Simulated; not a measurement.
# SbHoRu, PBE: a self-consistent calculation at fixed positions

Program: an electronic-structure code (development build), plane waves with its own PAW datasets. The cell is a known structure type with other elements put in, then strained and with its atoms displaced. It was generated, and needn't be a real material.

## Input

Lengths are in Å, energies in eV and positions fractional. Keys for the starting density, mixing and convergence are left out.

```yaml
crystal:
  lattice:
    - [0.006669, 3.118098, 3.117222]
    - [3.147617, -0.005694, 3.129584]
    - [3.160196, 3.143038, -0.018272]
  atoms:
    - { symbol: Sb, position: [0.06513, 0.963494, 0.021147] }
    - { symbol: Ho, position: [0.550409, 0.47582, 0.478732] }
    - { symbol: Ru, position: [0.313621, 0.215062, 0.253053] }
kpoints:
  mp_grid: { grid: [5, 5, 5], shift: [0.5, 0.0, 0.0] }
magnetization:
  spin_polarized: false
scf:
  occupations: { method: cold, width: 0.0928 }
  lower_state_search: "off"
hamiltonian:
  pseudopotentials: { kind: paw }
  xc: pbe
basis:
  ecutwfc: 420
```

## Result

- Free energy: -23680.4665 eV per cell, -7893.4888 eV per atom (its zero depends on the PAW datasets)
- Energy extrapolated to zero smearing: -23680.4716 eV per cell
- Valence electrons: 52
- k-points at the start of the run: 63
- Spin: not polarised

Electrons near each atom are the smooth valence density's integral over a sphere (radii in Å: Sb 1.40, Ho 1.40, Ru 1.40). The spheres may overlap, only waves up to 11 Å⁻¹ are summed, and the values aren't ionic charges.

| Atom | Electrons |
|---|---|
| Sb 1 | 13.37 |
| Ho 2 | 19.31 |
| Ru 3 | 15.45 |

Long-wave Fourier components of the smooth valence density, as its integral over the cell times exp(-iG·r), in electrons:

| h k l | d, Å | Re | Im |
|---|---|---|---|
| 0 0 1 | 3.646 | -5.22 | -14.7 |
| 0 1 0 | 3.627 | -2.67 | -11.0 |
| 1 1 1 | 3.618 | -3.29 | 8.38 |
| 1 0 0 | 3.607 | -9.50 | -9.68 |
| 0 1 1 | 3.151 | 12.7 | 2.82 |
| 1 0 1 | 3.133 | 12.4 | -3.18 |
| 1 1 0 | 3.132 | 12.9 | -2.13 |
| 1 1 2 | 2.228 | 23.2 | -3.25 |
| 0 1 -1 | 2.226 | 23.4 | 4.15 |
| 1 0 -1 | 2.223 | 22.2 | -8.94 |
| 1 2 1 | 2.219 | 23.8 | 0.86 |
| 1 -1 0 | 2.215 | 20.2 | -12.6 |
| 2 1 1 | 2.204 | 20.3 | -11.7 |
| 0 1 2 | 1.904 | -3.50 | 1.34 |

This state isn't known to be the ground state.
